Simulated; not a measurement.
# TlSm, r2SCAN: a self-consistent calculation at fixed positions

Program: an electronic-structure code (development build), plane waves with its own PAW datasets. The cell matches entry 1527289 of the Crystallography Open Database, at 1.020 times its volume per atom.

## Input

Lengths are in Å, energies in eV and positions fractional. Keys for the starting density, mixing and convergence are left out.

```yaml
crystal:
  lattice:
    - [3.85533119, 0.0, 0.0]
    - [0.0, 3.85533119, 0.0]
    - [0.0, 0.0, 3.85533119]
  atoms:
    - { symbol: Tl, position: [0.5, 0.5, 0.5] }
    - { symbol: Sm, position: [0.0, 0.0, 0.0] }
kpoints:
  mp_grid: { grid: [5, 5, 5], shift: [0.5, 0.5, 0.5] }
magnetization:
  spin_polarized: false
scf:
  occupations: { method: fermi_dirac, width: 0.024 }
  lower_state_search: standard
hamiltonian:
  pseudopotentials: { kind: paw }
  xc: r2scan
basis:
  ecutwfc: 500
```

## Result

- Free energy: -19712.7956 eV per cell, -9856.3978 eV per atom (its zero depends on the PAW datasets)
- Energy extrapolated to zero smearing: -19712.7889 eV per cell
- Valence electrons: 29
- k-points at the start of the run: 63 (the crystal's symmetry wasn't imposed)
- Spin: not polarised

Electrons near each atom are the smooth valence density's integral over a sphere (radii in Å: Tl 1.40, Sm 1.40). The spheres may overlap, only waves up to 11 Å⁻¹ are summed, and the values aren't ionic charges.

| Atom | Electrons |
|---|---|
| Tl 1 | 11.43 |
| Sm 2 | 13.69 |

Long-wave Fourier components of the smooth valence density, as its integral over the cell times exp(-iG·r), in electrons:

| h k l | d, Å | Re | Im |
|---|---|---|---|
| 0 0 1 | 3.855 | 1.87 | 0.00 |
| 0 1 0 | 3.855 | 1.87 | 0.00 |
| 1 0 0 | 3.855 | 1.87 | 0.00 |
| 0 1 1 | 2.726 | 14.0 | 0.00 |
| 0 1 -1 | 2.726 | 14.0 | 0.00 |
| 1 0 1 | 2.726 | 14.0 | 0.00 |
| 1 0 -1 | 2.726 | 14.0 | 0.00 |
| 1 1 0 | 2.726 | 14.0 | 0.00 |
| 1 -1 0 | 2.726 | 14.0 | 0.00 |
| 1 1 1 | 2.226 | 1.73 | 0.00 |
| 1 1 -1 | 2.226 | 1.72 | 0.00 |
| 1 -1 1 | 2.226 | 1.72 | 0.00 |
| 1 -1 -1 | 2.226 | 1.72 | 0.00 |
| 0 0 2 | 1.928 | 8.33 | 0.00 |

This state isn't known to be the ground state.
